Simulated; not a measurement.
# Sn2PrRu2, LDA: a self-consistent calculation at fixed positions

Program: an electronic-structure code (development build), plane waves with its own PAW datasets. The cell is a known structure type with other elements put in, then strained and with its atoms displaced. It was generated, and needn't be a real material.

## Input

Lengths are in Å, energies in eV and positions fractional. Keys for the starting density, mixing and convergence are left out.

```yaml
crystal:
  lattice:
    - [-0.032211, 4.364359, 0.027455]
    - [4.31597, -0.032211, -0.136134]
    - [2.313237, 2.131516, -5.791888]
  atoms:
    - { symbol: Sn, position: [0.368881, 0.349974, 0.258017] }
    - { symbol: Sn, position: [0.624799, 0.611604, 0.744992] }
    - { symbol: Pr, position: [0.979783, 0.993991, 0.00646] }
    - { symbol: Ru, position: [0.759208, 0.237159, 0.508882] }
    - { symbol: Ru, position: [0.258381, 0.75353, 0.505052] }
kpoints:
  mp_grid: { grid: [5, 5, 3], shift: [0.0, 0.0, 0.5] }
magnetization:
  spin_polarized: false
scf:
  occupations: { method: fermi_dirac }
  lower_state_search: "off"
hamiltonian:
  pseudopotentials: { kind: paw }
  xc: lda
basis:
  ecutwfc: 420
```

## Result

- Free energy: -30028.0136 eV per cell, -6005.6027 eV per atom (its zero depends on the PAW datasets)
- Energy extrapolated to zero smearing: -30027.7282 eV per cell
- Valence electrons: 73
- k-points at the start of the run: 38
- Spin: not polarised

Electrons near each atom are the smooth valence density's integral over a sphere (radii in Å: Sn 1.40, Pr 1.40, Ru 1.40). The spheres may overlap, only waves up to 11 Å⁻¹ are summed, and the values aren't ionic charges.

| Atom | Electrons |
|---|---|
| Sn 1 | 12.68 |
| Sn 2 | 12.70 |
| Pr 3 | 10.34 |
| Ru 4 | 15.20 |
| Ru 5 | 15.23 |

Long-wave Fourier components of the smooth valence density, as its integral over the cell times exp(-iG·r), in electrons:

| h k l | d, Å | Re | Im |
|---|---|---|---|
| 0 0 1 | 5.729 | -18.7 | 0.82 |
| 0 1 1 | 4.118 | -7.28 | -1.61 |
| 1 0 0 | 4.094 | -6.20 | 0.74 |
| 1 0 1 | 4.062 | -6.52 | 0.59 |
| 0 1 0 | 3.955 | -4.57 | -1.31 |
| 1 -1 0 | 3.088 | 2.68 | 0.51 |
| 1 1 1 | 3.045 | 2.50 | 4.27 |
| 0 1 2 | 2.949 | 17.8 | 0.94 |
| 1 0 -1 | 2.891 | 17.2 | 1.23 |
| 0 0 2 | 2.865 | 7.78 | -1.74 |
| 1 0 2 | 2.858 | 17.4 | 0.18 |
| 1 -1 -1 | 2.780 | 22.5 | -0.05 |
| 0 1 -1 | 2.775 | 15.2 | 1.79 |
| 1 1 2 | 2.729 | 21.8 | -1.66 |

This state isn't known to be the ground state.
